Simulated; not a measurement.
# CdNa4P2, PBE: a self-consistent calculation at fixed positions

Program: an electronic-structure code (development build), plane waves with its own PAW datasets. The cell is strained, with displaced atoms. It was generated, and needn't be a real material.

## Input

Lengths are in Å, energies in eV and positions fractional. Keys for the starting density, mixing and convergence are left out.

```yaml
crystal:
  lattice:
    - [2.892316, 4.814584, 0.0492]
    - [-2.893913, 4.815506, 0.062839]
    - [-2.914976, 1.70789, 8.855277]
  atoms:
    - { symbol: Cd, position: [0.984101, 0.996852, 0.020442] }
    - { symbol: Na, position: [0.379447, 0.224841, 0.180348] }
    - { symbol: Na, position: [0.585832, 0.862149, 0.808944] }
    - { symbol: P, position: [0.136558, 0.784746, 0.308513] }
    - { symbol: P, position: [0.947213, 0.155898, 0.764166] }
    - { symbol: Na, position: [0.245811, 0.643175, 0.615075] }
    - { symbol: Na, position: [0.80869, 0.403116, 0.394566] }
kpoints:
  mp_grid: { grid: [4, 4, 2], shift: [0.0, 0.5, 0.0] }
magnetization:
  spin_polarized: false
scf:
  occupations: { method: fermi_dirac, width: 0.0991 }
  lower_state_search: "off"
hamiltonian:
  pseudopotentials: { kind: paw }
  xc: pbe
basis:
  ecutwfc: 420
```

## Result

- Free energy: -15712.7352 eV per cell, -2244.6765 eV per atom (its zero depends on the PAW datasets)
- Energy extrapolated to zero smearing: -15712.7320 eV per cell
- Valence electrons: 66
- k-points at the start of the run: 16
- Spin: not polarised

Electrons near each atom are the smooth valence density's integral over a sphere (radii in Å: Cd 1.40, Na 1.40, P 1.39). The spheres may overlap, only waves up to 11 Å⁻¹ are summed, and the values aren't ionic charges.

| Atom | Electrons |
|---|---|
| Cd 1 | 18.87 |
| Na 2 | 8.14 |
| Na 3 | 8.17 |
| P 4 | 4.22 |
| P 5 | 4.37 |
| Na 6 | 8.19 |
| Na 7 | 8.14 |

Long-wave Fourier components of the smooth valence density, as its integral over the cell times exp(-iG·r), in electrons:

| h k l | d, Å | Re | Im |
|---|---|---|---|
| 0 0 1 | 8.828 | 11.1 | -1.54 |
| 0 1 1 | 4.889 | 14.9 | 0.03 |
| 1 0 0 | 4.881 | 13.5 | -1.73 |
| 1 1 0 | 4.717 | 16.9 | 1.25 |
| 1 0 -1 | 4.632 | 11.2 | 5.55 |
| 0 1 0 | 4.620 | 14.4 | 0.76 |
| 1 1 1 | 4.559 | 7.01 | 3.69 |
| 0 0 2 | 4.414 | 2.24 | -2.04 |
| 0 1 2 | 4.001 | 5.82 | -1.45 |
| 1 0 1 | 3.984 | 6.41 | -1.77 |
| 1 1 -1 | 3.851 | 2.22 | 4.85 |
| 1 0 -2 | 3.606 | 37.3 | 3.31 |
| 1 1 2 | 3.604 | 36.3 | -5.74 |
| 0 1 -1 | 3.592 | 37.8 | -5.66 |

This state isn't known to be the ground state.
